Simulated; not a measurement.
# PdPbLiRh4Ge4, PBE: a self-consistent calculation at fixed positions

Program: an electronic-structure code (development build), plane waves with its own PAW datasets. The cell is a stack of two films. It was generated, and needn't be a real material.

## Input

Lengths are in Å, energies in eV and positions fractional. Keys for the starting density, mixing and convergence are left out.

```yaml
crystal:
  lattice:
    - [3.908465, -0.01307, -0.047048]
    - [-0.021738, 6.329478, 0.027108]
    - [-0.101894, 0.035299, 8.453934]
  atoms:
    - { symbol: Pd, position: [0.832345, 0.343012, 0.135036] }
    - { symbol: Pb, position: [0.318071, 0.094543, 0.135166] }
    - { symbol: Li, position: [0.314662, 0.596925, 0.145244] }
    - { symbol: Rh, position: [0.819009, 0.044313, 0.91377] }
    - { symbol: Rh, position: [0.302498, 0.655292, 0.90176] }
    - { symbol: Rh, position: [0.26822, 0.530525, 0.607577] }
    - { symbol: Rh, position: [0.803375, 0.120222, 0.609822] }
    - { symbol: Ge, position: [0.790522, 0.384078, 0.40859] }
    - { symbol: Ge, position: [0.284906, 0.276592, 0.788434] }
    - { symbol: Ge, position: [0.301619, 0.90094, 0.488971] }
    - { symbol: Ge, position: [0.783783, 0.769857, 0.714524] }
kpoints:
  mp_grid: { grid: [5, 3, 2], shift: [0.0, 0.5, 0.0] }
magnetization:
  spin_polarized: false
scf:
  occupations: { method: fermi_dirac, width: 0.0125 }
  lower_state_search: "off"
hamiltonian:
  pseudopotentials: { kind: paw }
  xc: pbe
basis:
  ecutwfc: 420
```

## Result

- Free energy: -61874.9534 eV per cell, -5624.9958 eV per atom (its zero depends on the PAW datasets)
- Energy extrapolated to zero smearing: -61874.9509 eV per cell
- Valence electrons: 159
- k-points at the start of the run: 16
- Spin: not polarised

Electrons near each atom are the smooth valence density's integral over a sphere (radii in Å: Pd 1.40, Pb 1.40, Li 1.40, Rh 1.40, Ge 1.40). The spheres may overlap, only waves up to 11 Å⁻¹ are summed, and the values aren't ionic charges.

| Atom | Electrons |
|---|---|
| Pd 1 | 17.59 |
| Pb 2 | 12.25 |
| Li 3 | 3.27 |
| Rh 4 | 16.40 |
| Rh 5 | 16.24 |
| Rh 6 | 16.49 |
| Rh 7 | 16.49 |
| Ge 8 | 12.98 |
| Ge 9 | 13.23 |
| Ge 10 | 12.78 |
| Ge 11 | 13.21 |

Long-wave Fourier components of the smooth valence density, as its integral over the cell times exp(-iG·r), in electrons:

| h k l | d, Å | Re | Im |
|---|---|---|---|
| 0 0 1 | 8.452 | -0.76 | 30.8 |
| 0 1 0 | 6.329 | 1.33 | -18.8 |
| 0 1 1 | 5.087 | -13.1 | -0.51 |
| 0 1 -1 | 5.046 | 21.7 | -10.7 |
| 0 0 2 | 4.226 | 8.08 | -15.5 |
| 1 0 0 | 3.908 | 5.33 | 0.67 |
| 1 0 -1 | 3.580 | -6.55 | -0.78 |
| 0 1 2 | 3.528 | -3.74 | 6.48 |
| 1 0 1 | 3.515 | 7.79 | -2.31 |
| 0 1 -2 | 3.501 | 20.3 | 4.29 |
| 1 -1 0 | 3.335 | -18.8 | 23.0 |
| 1 1 0 | 3.315 | 21.4 | 2.26 |
| 0 2 0 | 3.165 | 0.65 | -4.72 |
| 1 -1 -1 | 3.129 | 39.0 | -20.0 |

This state isn't known to be the ground state.
